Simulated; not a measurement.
# RhF6O2, PBE: a self-consistent calculation at fixed positions

Program: an electronic-structure code (development build), plane waves with its own PAW datasets. The cell matches entry 4343836 of the Crystallography Open Database, at 1.050 times its volume per atom.

## Input

Lengths are in Å, energies in eV and positions fractional. Keys for the starting density, mixing and convergence are left out.

```yaml
crystal:
  lattice:
    - [4.991692, 0.0, 0.0]
    - [1.065625, 4.931224, 0.0]
    - [0.030325, 1.006906, 4.949985]
  atoms:
    - { symbol: Rh, position: [0.0, 0.0, 0.0] }
    - { symbol: F, position: [0.08929, 0.23128, 0.68493] }
    - { symbol: F, position: [0.91071, 0.76872, 0.31507] }
    - { symbol: O, position: [0.5379, 0.57518, 0.55197] }
    - { symbol: O, position: [0.4621, 0.42482, 0.44803] }
    - { symbol: F, position: [0.22848, 0.6859, 0.90448] }
    - { symbol: F, position: [0.77152, 0.3141, 0.09552] }
    - { symbol: F, position: [0.29551, 0.05159, 0.19543] }
    - { symbol: F, position: [0.70449, 0.94841, 0.80457] }
kpoints:
  mp_grid: { grid: [4, 4, 4], shift: [0.0, 0.5, 0.0] }
magnetization:
  spin_polarized: false
scf:
  occupations: { method: fermi_dirac }
  lower_state_search: "off"
hamiltonian:
  pseudopotentials: { kind: paw }
  xc: pbe
basis:
  ecutwfc: 420
```

## Result

- Free energy: -12375.0496 eV per cell, -1375.0055 eV per atom (its zero depends on the PAW datasets)
- Energy extrapolated to zero smearing: -12374.8238 eV per cell
- Valence electrons: 71
- k-points at the start of the run: 32
- Spin: not polarised

Electrons near each atom are the smooth valence density's integral over a sphere (radii in Å: Rh 1.40, F 0.96, O 0.95). The spheres may overlap, only waves up to 11 Å⁻¹ are summed, and the values aren't ionic charges.

| Atom | Electrons |
|---|---|
| Rh 1 | 17.21 |
| F 2 | 6.63 |
| F 3 | 6.63 |
| O 4 | 6.04 |
| O 5 | 6.04 |
| F 6 | 6.63 |
| F 7 | 6.63 |
| F 8 | 6.64 |
| F 9 | 6.64 |

Long-wave Fourier components of the smooth valence density, as its integral over the cell times exp(-iG·r), in electrons:

| h k l | d, Å | Re | Im |
|---|---|---|---|
| 0 0 1 | 4.950 | 13.8 | 0.00 |
| 1 0 0 | 4.876 | 12.7 | 0.00 |
| 0 1 0 | 4.832 | 13.1 | 0.00 |
| 1 1 0 | 3.872 | 17.5 | 0.00 |
| 0 1 1 | 3.864 | 19.1 | 0.00 |
| 1 0 -1 | 3.540 | 15.1 | 0.00 |
| 1 0 1 | 3.411 | 16.7 | 0.00 |
| 1 1 1 | 3.263 | 11.8 | 0.00 |
| 0 1 -1 | 3.158 | 17.5 | 0.00 |
| 1 -1 0 | 3.115 | 15.5 | 0.00 |
| 1 1 -1 | 2.873 | 12.2 | 0.00 |
| 1 -1 -1 | 2.838 | 11.2 | 0.00 |
| 0 0 2 | 2.475 | 3.81 | 0.00 |
| 1 -1 1 | 2.472 | -25.5 | 0.00 |

This state isn't known to be the ground state.
